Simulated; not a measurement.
# W4Sb6, ωPBEh: a self-consistent calculation at fixed positions

Program: an electronic-structure code (development build), plane waves with its own PAW datasets. The cell is a known structure type with other elements put in, then strained and with its atoms displaced. It was generated, and needn't be a real material.

## Input

Lengths are in Å, energies in eV and positions fractional. Keys for the starting density, mixing and convergence are left out.

```yaml
crystal:
  lattice:
    - [1.257617, 5.407571, 5.069802]
    - [1.162475, -5.380969, 5.064528]
    - [5.643656, 0.047324, -5.087162]
  atoms:
    - { symbol: W, position: [0.413519, 0.07566, 0.119675] }
    - { symbol: W, position: [0.9453, 0.522489, 0.360654] }
    - { symbol: W, position: [0.608738, 0.956081, 0.889379] }
    - { symbol: W, position: [0.040251, 0.401704, 0.631049] }
    - { symbol: Sb, position: [0.494134, 0.483674, 0.48466] }
    - { symbol: Sb, position: [0.484365, 0.478809, 0.985134] }
    - { symbol: Sb, position: [0.749526, 0.966864, 0.490759] }
    - { symbol: Sb, position: [0.03785, 0.239737, 0.977253] }
    - { symbol: Sb, position: [0.261256, 0.039149, 0.50176] }
    - { symbol: Sb, position: [0.960626, 0.751051, 0.011266] }
kpoints:
  mp_grid: { grid: [2, 2, 2], shift: [0, 0, 0] }
magnetization:
  spin_polarized: false
scf:
  occupations: { method: fermi_dirac }
hamiltonian:
  pseudopotentials: { kind: paw }
  xc: wpbeh
basis:
  ecutwfc: 420
```

## Result

The hybrid ran on the mesh above. Its free energy and density were then corrected to a 3×3×3 mesh, by adding the change that a PBE run showed between the two meshes.

- Free energy: -80393.4933 eV per cell, -8039.3493 eV per atom (its zero depends on the PAW datasets)
- Valence electrons: 146
- k-points at the start of the run: 8
- Spin: not polarised

Electrons near each atom are the smooth valence density's integral over a sphere (radii in Å: W 1.40, Sb 1.40). The spheres may overlap, only waves up to 11 Å⁻¹ are summed, and the values aren't ionic charges.

| Atom | Electrons |
|---|---|
| W 1 | 11.88 |
| W 2 | 11.98 |
| W 3 | 11.86 |
| W 4 | 12.00 |
| Sb 5 | 12.73 |
| Sb 6 | 12.74 |
| Sb 7 | 12.75 |
| Sb 8 | 12.84 |
| Sb 9 | 12.76 |
| Sb 10 | 12.80 |

Long-wave Fourier components of the smooth valence density, as its integral over the cell times exp(-iG·r), in electrons:

| h k l | d, Å | Re | Im |
|---|---|---|---|
| 1 0 0 | 7.020 | 1.76 | 0.80 |
| 0 1 0 | 6.934 | 1.03 | -11.2 |
| 0 0 1 | 6.670 | 2.01 | -0.64 |
| 0 1 -1 | 6.073 | 2.74 | 0.79 |
| 1 0 -1 | 6.026 | -1.32 | -1.76 |
| 1 -1 0 | 5.394 | 6.65 | 1.54 |
| 1 1 -1 | 5.071 | -1.84 | 5.83 |
| 1 1 0 | 4.574 | -27.4 | 2.08 |
| 1 -1 1 | 4.229 | -17.3 | 0.06 |
| 1 -1 -1 | 4.160 | 24.4 | -3.94 |
| 1 0 1 | 4.153 | -3.65 | 1.61 |
| 0 1 1 | 4.102 | 7.20 | 3.17 |
| 2 0 -1 | 3.696 | 14.0 | -1.38 |
| 0 2 -1 | 3.692 | -21.4 | -1.51 |

This state isn't known to be the ground state.
